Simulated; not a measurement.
# BiP2, a composed functional: a self-consistent calculation at fixed positions

Program: an electronic-structure code (development build), plane waves with its own PAW datasets. The cell is a known structure type with other elements put in, at an estimated volume. It was generated, and needn't be a real material.

## Input

Lengths are in Å, energies in eV and positions fractional. Keys for the starting density, mixing and convergence are left out.

```yaml
crystal:
  lattice:
    - [0.0, 3.227758, 3.227758]
    - [3.227758, 0.0, 3.227758]
    - [3.227758, 3.227758, 0.0]
  atoms:
    - { symbol: Bi, position: [0.0, 0.0, 0.0] }
    - { symbol: P, position: [0.25, 0.25, 0.25] }
    - { symbol: P, position: [0.75, 0.75, 0.75] }
kpoints:
  mp_grid: { grid: [5, 5, 5], shift: [0.0, 0.0, 0.0] }
magnetization:
  spin_polarized: false
scf:
  occupations: { method: fermi_dirac }
  lower_state_search: "off"
hamiltonian:
  pseudopotentials: { kind: paw }
  xc: { exchange: pbe, correlation: pbe }
basis:
  ecutwfc: 420
```

## Result

- Free energy: -13905.3273 eV per cell, -4635.1091 eV per atom (its zero depends on the PAW datasets)
- Energy extrapolated to zero smearing: -13905.2829 eV per cell
- Valence electrons: 25
- k-points at the start of the run: 10
- Spin: not polarised

Electrons near each atom are the smooth valence density's integral over a sphere (radii in Å: Bi 1.40, P 1.39). The spheres may overlap, only waves up to 11 Å⁻¹ are summed, and the values aren't ionic charges.

| Atom | Electrons |
|---|---|
| Bi 1 | 12.86 |
| P 2 | 4.27 |
| P 3 | 4.27 |

Long-wave Fourier components of the smooth valence density, as its integral over the cell times exp(-iG·r), in electrons:

| h k l | d, Å | Re | Im |
|---|---|---|---|
| 0 0 1 | 3.727 | 9.56 | 0.00 |
| 0 1 0 | 3.727 | 9.56 | 0.00 |
| 1 0 0 | 3.727 | 9.56 | 0.00 |
| 1 1 1 | 3.727 | 9.56 | 0.00 |
| 0 1 1 | 3.228 | 4.42 | 0.00 |
| 1 0 1 | 3.228 | 4.42 | 0.00 |
| 1 1 0 | 3.228 | 4.42 | 0.00 |
| 0 1 -1 | 2.282 | 6.94 | 0.00 |
| 1 0 -1 | 2.282 | 6.94 | 0.00 |
| 1 1 2 | 2.282 | 6.94 | 0.00 |
| 1 2 1 | 2.282 | 6.94 | 0.00 |
| 1 -1 0 | 2.282 | 6.94 | 0.00 |
| 2 1 1 | 2.282 | 6.94 | 0.00 |
| 0 1 2 | 1.946 | 4.12 | 0.00 |

This state isn't known to be the ground state.
